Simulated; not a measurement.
# Sb4S8Na4, r2SCAN: a self-consistent calculation at fixed positions

Program: an electronic-structure code (development build), plane waves with its own PAW datasets. The cell is a known structure type with other elements put in, at an estimated volume. It was generated, and needn't be a real material.

## Input

Lengths are in Å, energies in eV and positions fractional. Keys for the starting density, mixing and convergence are left out.

```yaml
crystal:
  lattice:
    - [6.03212, 0.0, 0.0]
    - [0.0, 11.623165, 0.0]
    - [-0.295571, 0.0, 5.735603]
  atoms:
    - { symbol: Sb, position: [0.4612, 0.141, 0.7786] }
    - { symbol: Sb, position: [0.5388, 0.641, 0.7214] }
    - { symbol: Sb, position: [0.5388, 0.859, 0.2214] }
    - { symbol: Sb, position: [0.4612, 0.359, 0.2786] }
    - { symbol: S, position: [0.5235, 0.1604, 0.3693] }
    - { symbol: S, position: [0.4765, 0.6604, 0.1307] }
    - { symbol: S, position: [0.4765, 0.8396, 0.6307] }
    - { symbol: S, position: [0.5235, 0.3396, 0.8693] }
    - { symbol: Na, position: [0.0094, 0.1249, 0.269] }
    - { symbol: Na, position: [0.9906, 0.6249, 0.231] }
    - { symbol: Na, position: [0.9906, 0.8751, 0.731] }
    - { symbol: Na, position: [0.0094, 0.3751, 0.769] }
    - { symbol: S, position: [0.0906, 0.3756, 0.275] }
    - { symbol: S, position: [0.9094, 0.8756, 0.225] }
    - { symbol: S, position: [0.9094, 0.6244, 0.725] }
    - { symbol: S, position: [0.0906, 0.1244, 0.775] }
kpoints:
  mp_grid: { grid: [3, 2, 3], shift: [0.5, 0.0, 0.0] }
magnetization:
  spin_polarized: false
scf:
  occupations: { method: gaussian, width: 0.2567 }
  lower_state_search: "off"
hamiltonian:
  pseudopotentials: { kind: paw }
  xc: r2scan
basis:
  ecutwfc: 500
```

## Result

- Free energy: -39209.0768 eV per cell, -2450.5673 eV per atom (its zero depends on the PAW datasets)
- Energy extrapolated to zero smearing: -39209.0768 eV per cell
- Valence electrons: 144
- k-points at the start of the run: 10
- Spin: not polarised

Electrons near each atom are the smooth valence density's integral over a sphere (radii in Å: Sb 1.40, S 1.32, Na 1.40). The spheres may overlap, only waves up to 11 Å⁻¹ are summed, and the values aren't ionic charges.

| Atom | Electrons |
|---|---|
| Sb 1 | 13.27 |
| Sb 2 | 13.27 |
| Sb 3 | 13.27 |
| Sb 4 | 13.27 |
| S 5 | 5.46 |
| S 6 | 5.46 |
| S 7 | 5.46 |
| S 8 | 5.46 |
| Na 9 | 8.21 |
| Na 10 | 8.21 |
| Na 11 | 8.21 |
| Na 12 | 8.21 |
| S 13 | 5.46 |
| S 14 | 5.46 |
| S 15 | 5.46 |
| S 16 | 5.46 |

Long-wave Fourier components of the smooth valence density, as the integral over the cell of the density times exp(-iG·r), in electrons:

| h k l | d, Å | Re | Im |
|---|---|---|---|
| 1 0 0 | 6.024 | -19.6 | 0.00 |
| 0 2 0 | 5.812 | -18.1 | 0.00 |
| 1 1 0 | 5.348 | -15.3 | 0.00 |
| 1 -1 0 | 5.348 | 15.3 | 0.00 |
| 0 1 1 | 5.144 | -1.63 | 0.00 |
| 0 1 -1 | 5.144 | -1.63 | 0.00 |
| 1 2 0 | 4.183 | 15.2 | 0.00 |
| 1 -2 0 | 4.183 | 15.2 | 0.00 |
| 0 2 1 | 4.082 | 17.8 | 0.00 |
| 0 2 -1 | 4.082 | -17.8 | 0.00 |
| 1 1 -1 | 4.004 | -12.3 | 0.00 |
| 1 -1 -1 | 4.004 | -12.3 | 0.00 |
| 1 1 1 | 3.825 | 10.9 | 0.00 |
| 1 -1 1 | 3.825 | 10.9 | 0.00 |

This state isn't known to be the ground state.
